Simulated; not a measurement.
# CeCu5, PBE: a self-consistent calculation at fixed positions

Program: an electronic-structure code (development build), plane waves with its own PAW datasets. The cell is strained, with displaced atoms. It was generated, and needn't be a real material.

## Input

Lengths are in Å, energies in eV and positions fractional. Keys for the starting density, mixing and convergence are left out.

```yaml
crystal:
  lattice:
    - [5.111629, 0.040737, -0.036053]
    - [-2.520535, 4.394648, 0.048704]
    - [-0.028977, 0.028471, 4.132439]
  atoms:
    - { symbol: Ce, position: [0.997185, 0.008617, 0.001787] }
    - { symbol: Cu, position: [0.347544, 0.65599, 0.046097] }
    - { symbol: Cu, position: [0.671765, 0.334237, 0.972034] }
    - { symbol: Cu, position: [0.498015, 0.990822, 0.470083] }
    - { symbol: Cu, position: [0.495883, 0.489314, 0.524768] }
    - { symbol: Cu, position: [0.013104, 0.516721, 0.525364] }
kpoints:
  mp_grid: { grid: [4, 4, 4], shift: [0.0, 0.5, 0.5] }
magnetization:
  spin_polarized: false
scf:
  occupations: { method: fermi_dirac }
  lower_state_search: "off"
hamiltonian:
  pseudopotentials: { kind: paw }
  xc: pbe
basis:
  ecutwfc: 420
```

## Result

- Free energy: -39701.8706 eV per cell, -6616.9784 eV per atom (its zero depends on the PAW datasets)
- Energy extrapolated to zero smearing: -39701.7082 eV per cell
- Valence electrons: 107
- k-points at the start of the run: 32
- Spin: not polarised

Electrons near each atom are the smooth valence density's integral over a sphere (radii in Å: Ce 1.40, Cu 1.40). The spheres may overlap, only waves up to 11 Å⁻¹ are summed, and the values aren't ionic charges.

| Atom | Electrons |
|---|---|
| Ce 1 | 9.35 |
| Cu 2 | 18.76 |
| Cu 3 | 18.72 |
| Cu 4 | 18.72 |
| Cu 5 | 18.76 |
| Cu 6 | 18.71 |

Long-wave Fourier components of the smooth valence density, as the integral over the cell of the density times exp(-iG·r), in electrons:

| h k l | d, Å | Re | Im |
|---|---|---|---|
| 1 0 0 | 4.454 | -26.8 | -0.82 |
| 0 1 0 | 4.414 | -26.9 | 0.64 |
| 1 -1 0 | 4.393 | -23.9 | 1.56 |
| 0 0 1 | 4.132 | -9.58 | 0.18 |
| 1 -1 -1 | 3.039 | 0.06 | -1.38 |
| 0 1 1 | 3.038 | 9.76 | -8.78 |
| 1 0 -1 | 3.037 | 9.69 | -0.88 |
| 1 0 1 | 3.021 | -1.28 | 7.00 |
| 0 1 -1 | 2.996 | -1.82 | 3.90 |
| 1 -1 1 | 2.981 | 12.6 | 4.18 |
| 1 1 0 | 2.568 | 16.9 | 1.88 |
| 2 -1 0 | 2.555 | 16.2 | -3.19 |
| 1 -2 0 | 2.533 | 16.2 | 1.68 |
| 2 0 0 | 2.227 | 28.0 | 0.35 |

This state isn't known to be the ground state. Spin polarisation was switched off, and a magnetic state may lie much lower.
